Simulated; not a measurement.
# FeNi, LDA: a self-consistent calculation at fixed positions

Program: an electronic-structure code (development build), plane waves with its own PAW datasets. The cell is a known structure type with other elements put in, at an estimated volume. It was generated, and needn't be a real material.

## Input

Lengths are in Å, energies in eV and positions fractional. Keys for the starting density, mixing and convergence are left out.

```yaml
crystal:
  lattice:
    - [3.43411609, 1.71705805, 1.71705805]
    - [1.71705805, 3.43411609, 1.71705805]
    - [1.71705805, 1.71705805, 3.43411609]
  atoms:
    - { symbol: Fe, position: [0.0, 0.0, 0.0], spin: 3.4, spin_axis: [0.0, 0.0, 1.0] }
    - { symbol: Ni, position: [0.5, 0.5, 0.5], spin: 1.7, spin_axis: [0.9526, 0.0, -0.30422] }
kpoints:
  mp_grid: { grid: [8, 8, 8], shift: [0.5, 0.5, 0.5] }
magnetization:
  noncollinear: true
  spin_orbit: false
scf:
  occupations: { method: fermi_dirac, width: 0.0363 }
hamiltonian:
  pseudopotentials: { kind: paw }
  xc: lda
basis:
  ecutwfc: 420
```

## Result

The moments were held by a constraint that the input above leaves out: spin_locking {"lock_directions": true}.

- Free energy: -10193.2117 eV per cell, -5096.6058 eV per atom (its zero depends on the PAW datasets)
- Energy extrapolated to zero smearing: -10193.2045 eV per cell
- Valence electrons: 34
- k-points at the start of the run: 60
- Spin: spinor wavefunctions
- Total spin moment of the cell: about (0.0, 0.0, 1.2) μB

Electrons near each atom are the smooth valence density's integral over a sphere (radii in Å: Fe 1.40, Ni 1.38). The spheres may overlap, only waves up to 11 Å⁻¹ are summed, and the values aren't ionic charges. The spin moments are the program's own, under a smooth weight round each atom that overlaps its neighbours', so an atom can show some of a neighbour's spin and they needn't add up to the total.

| Atom | Electrons | Spin moment (x, y, z), μB |
|---|---|---|
| Fe 1 | 16.45 | 0.00, 0.00, 1.14 |
| Ni 2 | 18.37 | 0.00, 0.00, 0.04 |

Long-wave Fourier components of the smooth valence density, as its integral over the cell times exp(-iG·r), in electrons:

| h k l | d, Å | Re | Im |
|---|---|---|---|
| 1 1 1 | 3.965 | -2.14 | 0.00 |
| 0 0 1 | 2.071 | -2.11 | 0.00 |
| 0 1 0 | 2.071 | -2.11 | 0.00 |
| 1 0 0 | 2.071 | -2.11 | 0.00 |
| 2 2 2 | 1.983 | 18.6 | 0.00 |
| 0 1 1 | 1.983 | 18.6 | 0.00 |
| 1 1 0 | 1.983 | 18.6 | 0.00 |
| 1 0 1 | 1.983 | 18.6 | 0.00 |
| 1 2 1 | 1.717 | 16.1 | 0.00 |
| 1 1 2 | 1.717 | 16.1 | 0.00 |
| 2 1 1 | 1.717 | 16.1 | 0.00 |
| 1 2 2 | 1.576 | -1.92 | 0.00 |
| 2 2 1 | 1.576 | -1.92 | 0.00 |
| 2 1 2 | 1.576 | -1.92 | 0.00 |
